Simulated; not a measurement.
# Rh4Y2, PBEsol: a self-consistent calculation at fixed positions

Program: an electronic-structure code (development build), plane waves with its own PAW datasets. The cell matches entry 1537870 of the Crystallography Open Database, at 0.994 times its volume per atom.

## Input

Lengths are in Å, energies in eV and positions fractional. Keys for the starting density, mixing and convergence are left out.

```yaml
crystal:
  lattice:
    - [0.0, 3.7365372, 3.7365372]
    - [3.7365372, 0.0, 3.7365372]
    - [3.7365372, 3.7365372, 0.0]
  atoms:
    - { symbol: Rh, position: [0.625, 0.625, 0.625], spin: 1, spin_axis: [0.70711, 0.70711, 0.0] }
    - { symbol: Rh, position: [0.125, 0.625, 0.625], spin: -1, spin_axis: [0.70711, 0.70711, 0.0] }
    - { symbol: Rh, position: [0.625, 0.625, 0.125], spin: 1, spin_axis: [0.70711, 0.70711, 0.0] }
    - { symbol: Rh, position: [0.625, 0.125, 0.625], spin: -1, spin_axis: [0.70711, 0.70711, 0.0] }
    - { symbol: "Y", position: [0.0, 0.0, 0.0] }
    - { symbol: "Y", position: [0.25, 0.25, 0.25] }
kpoints:
  mp_grid: { grid: [4, 4, 4], shift: [0.0, 0.0, 0.0] }
magnetization:
  noncollinear: true
  spin_orbit: false
scf:
  occupations: { method: fermi_dirac, width: 0.0343 }
hamiltonian:
  pseudopotentials: { kind: paw }
  xc: pbesol
basis:
  ecutwfc: 420
```

## Result

- Free energy: -32949.3815 eV per cell, -5491.5636 eV per atom (its zero depends on the PAW datasets)
- Energy extrapolated to zero smearing: -32949.3715 eV per cell
- Valence electrons: 90
- k-points at the start of the run: 64 (the crystal's symmetry wasn't imposed)
- Spin: spinor wavefunctions, with every site's spin moment under 0.01 μB

Electrons near each atom are the smooth valence density's integral over a sphere (radii in Å: Rh 1.40, Y 1.40). The spheres may overlap, only waves up to 11 Å⁻¹ are summed, and the values aren't ionic charges.

| Atom | Electrons |
|---|---|
| Rh 1 | 16.42 |
| Rh 2 | 16.42 |
| Rh 3 | 16.42 |
| Rh 4 | 16.42 |
| Y 5 | 8.98 |
| Y 6 | 8.98 |

Long-wave Fourier components of the smooth valence density, as its integral over the cell times exp(-iG·r), in electrons:

| h k l | d, Å | Re | Im |
|---|---|---|---|
| 0 0 1 | 4.315 | -11.7 | 11.7 |
| 0 1 0 | 4.315 | -11.7 | 11.7 |
| 1 0 0 | 4.315 | -11.7 | 11.7 |
| 1 1 1 | 4.315 | -11.7 | -11.7 |
| 0 1 -1 | 2.642 | 8.81 | 0.00 |
| 1 0 -1 | 2.642 | 8.81 | 0.00 |
| 1 1 2 | 2.642 | 8.81 | 0.00 |
| 1 2 1 | 2.642 | 8.81 | 0.00 |
| 1 -1 0 | 2.642 | 8.81 | 0.00 |
| 2 1 1 | 2.642 | 8.81 | 0.00 |
| 1 1 -1 | 2.253 | 14.7 | -14.7 |
| 1 2 0 | 2.253 | 14.7 | 14.7 |
| 2 1 0 | 2.253 | 14.7 | 14.7 |
| 2 2 1 | 2.253 | 14.7 | -14.7 |

This state isn't known to be the ground state.
